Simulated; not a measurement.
# CuCoP2O7, PBE +U: a self-consistent calculation at fixed positions

Program: an electronic-structure code (development build), plane waves with its own PAW datasets. The cell matches entry 4030618 of the Crystallography Open Database, at 1.013 times its volume per atom.

## Input

Lengths are in Å, energies in eV and positions fractional. Keys for the starting density, mixing and convergence are left out.

```yaml
crystal:
  lattice:
    - [6.94121289, 0.0, 0.0]
    - [5.22389537, 4.17317328, 0.0]
    - [-4.31773167, 2.08687284, 4.14960409]
  atoms:
    - { symbol: Cu, position: [0.1731, 0.7462, 0.4502], spin: 1.0 }
    - { symbol: Co, position: [0.9221, 0.3688, 0.1959], spin: -3.0 }
    - { symbol: P, position: [0.14, 0.263, 0.828] }
    - { symbol: P, position: [0.962, 0.847, 0.828] }
    - { symbol: O, position: [0.852, 0.397, 0.847] }
    - { symbol: O, position: [0.007, 0.258, 0.526] }
    - { symbol: O, position: [0.63, 0.91, 0.123] }
    - { symbol: O, position: [0.905, 0.628, 0.683] }
    - { symbol: O, position: [0.288, 0.707, 0.841] }
    - { symbol: O, position: [0.492, 0.167, 0.529] }
    - { symbol: O, position: [0.058, 0.915, 0.118] }
kpoints:
  mp_grid: { grid: [6, 5, 4], shift: [0.5, 0.0, 0.0] }
magnetization:
  spin_polarized: true
scf:
  occupations: { method: fermi_dirac }
hamiltonian:
  pseudopotentials: { kind: paw }
  xc: pbe
  hubbard:
    projectors: all-electron-ortho-atomic
    sites: [{ species: Co, l: d, u_eff: 5.45 }]
basis:
  ecutwfc: 420
```

## Result

- Free energy: -17231.6436 eV per cell, -1566.5131 eV per atom (its zero depends on the PAW datasets)
- Energy extrapolated to zero smearing: -17231.6141 eV per cell
- Valence electrons: 88
- k-points at the start of the run: 60
- Spin: collinear
- Total spin moment of the cell: about -2.0 μB

Electrons near each atom are the smooth valence density's integral over a sphere (radii in Å: Cu 1.40, Co 1.39, P 1.39, O 0.95). The spheres may overlap, only waves up to 11 Å⁻¹ are summed, and the values aren't ionic charges. The spin moments are the program's own, from other spheres that don't overlap.

| Atom | Electrons | Spin moment, μB |
|---|---|---|
| Cu 1 | 18.38 | 0.61 |
| Co 2 | 16.53 | -2.55 |
| P 3 | 10.04 | 0.00 |
| P 4 | 9.66 | 0.00 |
| O 5 | 5.97 | 0.03 |
| O 6 | 6.02 | 0.00 |
| O 7 | 5.89 | 0.05 |
| O 8 | 5.96 | 0.00 |
| O 9 | 5.90 | 0.04 |
| O 10 | 6.01 | 0.00 |
| O 11 | 5.89 | 0.04 |

Eigenvalues of the Hubbard occupation matrices (spin up; spin down):

- Co 2 3d: 0.03 0.06 0.13 0.99 1.00; 0.98 0.99 1.00 1.00 1.00

Long-wave Fourier components of the smooth valence density, as its integral over the cell times exp(-iG·r), in electrons:

| h k l | d, Å | Re | Im |
|---|---|---|---|
| 1 1 0 | 5.084 | 6.32 | -7.77 |
| 1 1 -1 | 5.071 | -0.15 | -10.0 |
| 1 0 -1 | 4.332 | -3.37 | 21.4 |
| 0 0 1 | 4.150 | -7.40 | -5.59 |
| 0 1 1 | 3.728 | -3.61 | -9.07 |
| 0 1 0 | 3.728 | -6.38 | 6.45 |
| 2 2 -1 | 3.209 | -9.55 | -9.21 |
| 1 2 0 | 3.014 | -20.6 | 35.9 |
| 1 0 0 | 2.999 | 26.4 | -4.70 |
| 1 0 -2 | 2.994 | -22.7 | -12.9 |
| 2 1 -1 | 2.988 | 4.80 | 18.9 |
| 2 1 -2 | 2.983 | 19.2 | -4.74 |
| 1 1 1 | 2.543 | -11.0 | -12.4 |
| 2 2 0 | 2.542 | 1.98 | 13.7 |

This state isn't known to be the ground state.
